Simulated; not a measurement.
# F6CoDySr2, PBE: a self-consistent calculation at fixed positions

Program: an electronic-structure code (development build), plane waves with its own PAW datasets. The cell is a known structure type with other elements put in, at an estimated volume. It was generated, and needn't be a real material.

## Input

Lengths are in Å, energies in eV and positions fractional. Keys for the starting density, mixing and convergence are left out.

```yaml
crystal:
  lattice:
    - [0.0, 5.914552, 0.0]
    - [5.914552, 0.0, 0.0]
    - [2.957276, 2.957276, -4.2269736]
  atoms:
    - { symbol: F, position: [0.2282, 0.2897, 0.0], spin: 0.0 }
    - { symbol: F, position: [0.2897, 0.7718, 0.0], spin: 0.0 }
    - { symbol: F, position: [0.7718, 0.7103, 0.0], spin: 0.0 }
    - { symbol: F, position: [0.7103, 0.2282, 0.0], spin: 0.0 }
    - { symbol: Co, position: [0.0, 0.0, 0.0], spin: 3.0 }
    - { symbol: Dy, position: [0.5, 0.5, 0.0], spin: -5.0 }
    - { symbol: Sr, position: [0.75, 0.25, 0.5], spin: 0.0 }
    - { symbol: Sr, position: [0.25, 0.75, 0.5], spin: 0.0 }
    - { symbol: F, position: [0.2575, 0.2575, 0.485], spin: 0.0 }
    - { symbol: F, position: [0.7425, 0.7425, 0.515], spin: 0.0 }
kpoints:
  mp_grid: { grid: [4, 4, 4], shift: [0.0, 0.0, 0.5] }
magnetization:
  spin_polarized: true
scf:
  occupations: { method: methfessel_paxton, width: 0.2822 }
hamiltonian:
  pseudopotentials: { kind: paw }
  xc: pbe
basis:
  ecutwfc: 420
```

## Result

- Free energy: -27677.0022 eV per cell, -2767.7002 eV per atom (its zero depends on the PAW datasets)
- Energy extrapolated to zero smearing: -27676.9994 eV per cell
- Valence electrons: 99
- k-points at the start of the run: 32 (the crystal's symmetry wasn't imposed)
- Spin: collinear
- Total spin moment of the cell: about -2.6 μB

Electrons near each atom are the smooth valence density's integral over a sphere (radii in Å: F 0.96, Co 1.39, Dy 1.40, Sr 1.40). The spheres may overlap, only waves up to 11 Å⁻¹ are summed, and the values aren't ionic charges. The spin moments are the program's own, from other spheres that don't overlap.

| Atom | Electrons | Spin moment, μB |
|---|---|---|
| F 1 | 6.76 | 0.01 |
| F 2 | 6.76 | 0.01 |
| F 3 | 6.76 | 0.01 |
| F 4 | 6.76 | 0.01 |
| Co 5 | 16.35 | 1.85 |
| Dy 6 | 18.86 | -4.36 |
| Sr 7 | 7.96 | -0.01 |
| Sr 8 | 7.96 | -0.01 |
| F 9 | 6.75 | 0.01 |
| F 10 | 6.75 | 0.01 |

Long-wave Fourier components of the smooth valence density, as its integral over the cell times exp(-iG·r), in electrons:

| h k l | d, Å | Re | Im |
|---|---|---|---|
| 0 1 0 | 4.846 | -3.32 | 0.00 |
| 0 1 1 | 4.846 | -3.32 | 0.00 |
| 1 0 0 | 4.846 | -3.32 | 0.00 |
| 1 0 1 | 4.846 | -3.33 | 0.00 |
| 0 0 1 | 4.227 | 29.6 | 0.00 |
| 1 1 1 | 4.182 | 28.8 | 0.00 |
| 1 -1 0 | 4.182 | 28.8 | 0.00 |
| 1 1 0 | 2.973 | 22.8 | 0.00 |
| 1 1 2 | 2.973 | 22.8 | 0.00 |
| 1 -1 1 | 2.973 | 22.8 | 0.00 |
| 1 -1 -1 | 2.973 | 22.8 | 0.00 |
| 0 2 1 | 2.957 | 25.1 | 0.00 |
| 2 0 1 | 2.957 | 25.1 | 0.00 |
| 0 1 2 | 2.544 | 0.62 | 0.00 |

This state isn't known to be the ground state. An open f shell has many self-consistent states, and a run often ends in a higher one.
